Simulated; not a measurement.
# C2Rb2Pd, LDA: a self-consistent calculation at fixed positions

Program: an electronic-structure code (development build), plane waves with its own PAW datasets. The cell is strained, with displaced atoms. It was generated, and needn't be a real material.

## Input

Lengths are in Å, energies in eV and positions fractional. Keys for the starting density, mixing and convergence are left out.

```yaml
crystal:
  lattice:
    - [2.830486, 4.74863, 0.028084]
    - [-2.655432, 4.647563, 0.002805]
    - [0.024953, 0.017603, 5.430375]
  atoms:
    - { symbol: C, position: [0.005891, 0.998353, 0.376027] }
    - { symbol: C, position: [0.992425, 0.001149, 0.622976] }
    - { symbol: Rb, position: [0.331598, 0.333201, 0.26803] }
    - { symbol: Rb, position: [0.663577, 0.669491, 0.723737] }
    - { symbol: Pd, position: [0.993609, 0.008456, 0.999643] }
kpoints:
  mp_grid: { grid: [4, 4, 4], shift: [0.0, 0.0, 0.0] }
magnetization:
  spin_polarized: false
scf:
  occupations: { method: fermi_dirac }
  lower_state_search: "off"
hamiltonian:
  pseudopotentials: { kind: paw }
  xc: lda
basis:
  ecutwfc: 420
```

## Result

- Free energy: -13671.2523 eV per cell, -2734.2505 eV per atom (its zero depends on the PAW datasets)
- Energy extrapolated to zero smearing: -13671.2521 eV per cell
- Valence electrons: 44
- k-points at the start of the run: 36
- Spin: not polarised

Electrons near each atom are the smooth valence density's integral over a sphere (radii in Å: C 1.06, Rb 1.40, Pd 1.40). The spheres may overlap, only waves up to 11 Å⁻¹ are summed, and the values aren't ionic charges.

| Atom | Electrons |
|---|---|
| C 1 | 4.02 |
| C 2 | 4.02 |
| Rb 3 | 7.45 |
| Rb 4 | 7.45 |
| Pd 5 | 17.45 |

Long-wave Fourier components of the smooth valence density, as its integral over the cell times exp(-iG·r), in electrons:

| h k l | d, Å | Re | Im |
|---|---|---|---|
| 0 0 1 | 5.430 | 8.91 | -0.03 |
| 1 0 0 | 4.813 | 15.4 | 0.55 |
| 1 1 0 | 4.696 | 15.3 | -0.19 |
| 0 1 0 | 4.660 | 15.4 | -0.73 |
| 1 0 1 | 3.622 | 1.04 | 0.20 |
| 1 0 -1 | 3.582 | 18.8 | 0.39 |
| 1 1 1 | 3.563 | 18.5 | 0.12 |
| 0 1 -1 | 3.545 | 18.5 | -1.04 |
| 1 1 -1 | 3.541 | 1.40 | -0.06 |
| 0 1 1 | 3.529 | 1.21 | -0.82 |
| 2 1 0 | 2.763 | 22.3 | 0.50 |
| 1 -1 0 | 2.741 | 22.0 | 1.19 |
| 0 0 2 | 2.715 | 3.84 | -0.31 |
| 1 2 0 | 2.676 | 21.4 | -0.67 |

This state isn't known to be the ground state.
